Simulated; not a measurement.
# V2Rb2Br6, LDA: a self-consistent calculation at fixed positions

Program: an electronic-structure code (development build), plane waves with its own PAW datasets. The cell is a known structure type with other elements put in, then strained and with its atoms displaced. It was generated, and needn't be a real material.

## Input

Lengths are in Å, energies in eV and positions fractional. Keys for the starting density, mixing and convergence are left out.

```yaml
crystal:
  lattice:
    - [3.922352, 6.354305, 0.104919]
    - [-3.884414, 6.332402, 0.081654]
    - [0.019423, 0.089931, 6.159543]
  atoms:
    - { symbol: V, position: [0.978223, 0.040132, 0.994793] }
    - { symbol: V, position: [0.026733, 0.95931, 0.511697] }
    - { symbol: Rb, position: [0.330587, 0.350144, 0.734946] }
    - { symbol: Rb, position: [0.664835, 0.649258, 0.246599] }
    - { symbol: Br, position: [0.143574, 0.198785, 0.216594] }
    - { symbol: Br, position: [0.850768, 0.268861, 0.718749] }
    - { symbol: Br, position: [0.684534, 0.174201, 0.253305] }
    - { symbol: Br, position: [0.822324, 0.832153, 0.772088] }
    - { symbol: Br, position: [0.177874, 0.673155, 0.24333] }
    - { symbol: Br, position: [0.319946, 0.847311, 0.74762] }
kpoints:
  mp_grid: { grid: [3, 3, 3], shift: [0.0, 0.5, 0.5] }
magnetization:
  spin_polarized: false
scf:
  occupations: { method: fermi_dirac }
  lower_state_search: "off"
hamiltonian:
  pseudopotentials: { kind: paw }
  xc: lda
basis:
  ecutwfc: 420
```

## Result

- Free energy: -28234.5942 eV per cell, -2823.4594 eV per atom (its zero depends on the PAW datasets)
- Energy extrapolated to zero smearing: -28234.3309 eV per cell
- Valence electrons: 86
- k-points at the start of the run: 14
- Spin: not polarised

Electrons near each atom are the smooth valence density's integral over a sphere (radii in Å: V 1.40, Rb 1.40, Br 1.40). The spheres may overlap, only waves up to 11 Å⁻¹ are summed, and the values aren't ionic charges.

| Atom | Electrons |
|---|---|
| V 1 | 12.21 |
| V 2 | 12.09 |
| Rb 3 | 7.42 |
| Rb 4 | 7.42 |
| Br 5 | 6.09 |
| Br 6 | 6.27 |
| Br 7 | 6.10 |
| Br 8 | 6.08 |
| Br 9 | 6.09 |
| Br 10 | 6.12 |

Long-wave Fourier components of the smooth valence density, as its integral over the cell times exp(-iG·r), in electrons:

| h k l | d, Å | Re | Im |
|---|---|---|---|
| 1 0 0 | 6.665 | 23.2 | -0.29 |
| 0 1 0 | 6.631 | 21.3 | -1.47 |
| 1 1 0 | 6.341 | 24.8 | -0.26 |
| 0 0 1 | 6.157 | 0.43 | 1.12 |
| 1 0 1 | 4.570 | 4.13 | 3.67 |
| 0 1 1 | 4.535 | 2.67 | 0.31 |
| 0 1 -1 | 4.489 | -0.92 | -8.14 |
| 1 1 1 | 4.484 | -5.42 | -1.48 |
| 1 0 -1 | 4.477 | -2.48 | 1.61 |
| 1 1 -1 | 4.354 | 2.61 | -2.98 |
| 1 -1 0 | 3.903 | 20.6 | 3.27 |
| 2 1 0 | 3.726 | 21.5 | -0.43 |
| 1 2 0 | 3.709 | 21.0 | -2.48 |
| 2 0 0 | 3.333 | 1.83 | -0.55 |

This state isn't known to be the ground state.
